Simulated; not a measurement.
# WBr6Cs2Cl, PBE: a self-consistent calculation at fixed positions

Program: an electronic-structure code (development build), plane waves with its own PAW datasets. The cell is a crystal's, with a point defect. It was generated, and needn't be a real material.

## Input

Lengths are in Å, energies in eV and positions fractional. Keys for the starting density, mixing and convergence are left out.

```yaml
crystal:
  lattice:
    - [-0.009538, 5.546763, 5.517708]
    - [5.504791, 0.004416, 5.503754]
    - [5.521228, 5.549247, -0.012021]
  atoms:
    - { symbol: W, position: [0.031401, 0.984596, 0.98712] }
    - { symbol: Br, position: [0.748433, 0.236586, 0.270775] }
    - { symbol: Br, position: [0.206095, 0.753492, 0.28142] }
    - { symbol: Br, position: [0.253816, 0.758641, 0.758868] }
    - { symbol: Br, position: [0.759736, 0.241539, 0.756524] }
    - { symbol: Br, position: [0.208868, 0.285647, 0.77101] }
    - { symbol: Br, position: [0.746305, 0.771927, 0.244988] }
    - { symbol: Cs, position: [0.247671, 0.276009, 0.217029] }
    - { symbol: Cs, position: [0.712545, 0.771558, 0.763139] }
    - { symbol: Cl, position: [0.51572, 0.397607, 0.535334] }
kpoints:
  mp_grid: { grid: [3, 3, 3], shift: [0.0, 0.5, 0.5] }
magnetization:
  spin_polarized: false
scf:
  occupations: { method: fermi_dirac, width: 0.0186 }
  lower_state_search: "off"
hamiltonian:
  pseudopotentials: { kind: paw }
  xc: pbe
total_charge: 2
basis:
  ecutwfc: 420
```

## Result

- Free energy: -39519.7117 eV per cell, -3951.9712 eV per atom (its zero depends on the PAW datasets)
- Energy extrapolated to zero smearing: -39519.7062 eV per cell
- Valence electrons: 79
- k-points at the start of the run: 14
- Spin: not polarised

Electrons near each atom are the smooth valence density's integral over a sphere (radii in Å: W 1.40, Br 1.40, Cs 1.40, Cl 1.28). The spheres may overlap, only waves up to 11 Å⁻¹ are summed, and the values aren't ionic charges.

| Atom | Electrons |
|---|---|
| W 1 | 11.73 |
| Br 2 | 5.95 |
| Br 3 | 5.92 |
| Br 4 | 5.96 |
| Br 5 | 5.92 |
| Br 6 | 5.96 |
| Br 7 | 5.90 |
| Cs 8 | 6.65 |
| Cs 9 | 6.64 |
| Cl 10 | 6.11 |

Long-wave Fourier components of the smooth valence density, as its integral over the cell times exp(-iG·r), in electrons:

| h k l | d, Å | Re | Im |
|---|---|---|---|
| 0 0 1 | 6.394 | 7.46 | 2.31 |
| 1 0 0 | 6.390 | 7.14 | -1.27 |
| 1 1 1 | 6.375 | 6.87 | -2.09 |
| 0 1 0 | 6.368 | 7.44 | -2.31 |
| 1 0 1 | 5.546 | 14.6 | -5.33 |
| 0 1 1 | 5.518 | 13.9 | 2.63 |
| 1 1 0 | 5.517 | 13.9 | 3.91 |
| 1 1 2 | 3.914 | 14.3 | 3.23 |
| 2 1 1 | 3.912 | 14.2 | -1.49 |
| 1 0 -1 | 3.910 | 13.7 | -1.84 |
| 0 1 -1 | 3.910 | 12.5 | 2.52 |
| 1 -1 0 | 3.909 | 12.1 | -1.24 |
| 1 2 1 | 3.892 | 12.7 | 6.35 |
| 1 0 2 | 3.343 | 3.15 | 1.51 |

This state isn't known to be the ground state.
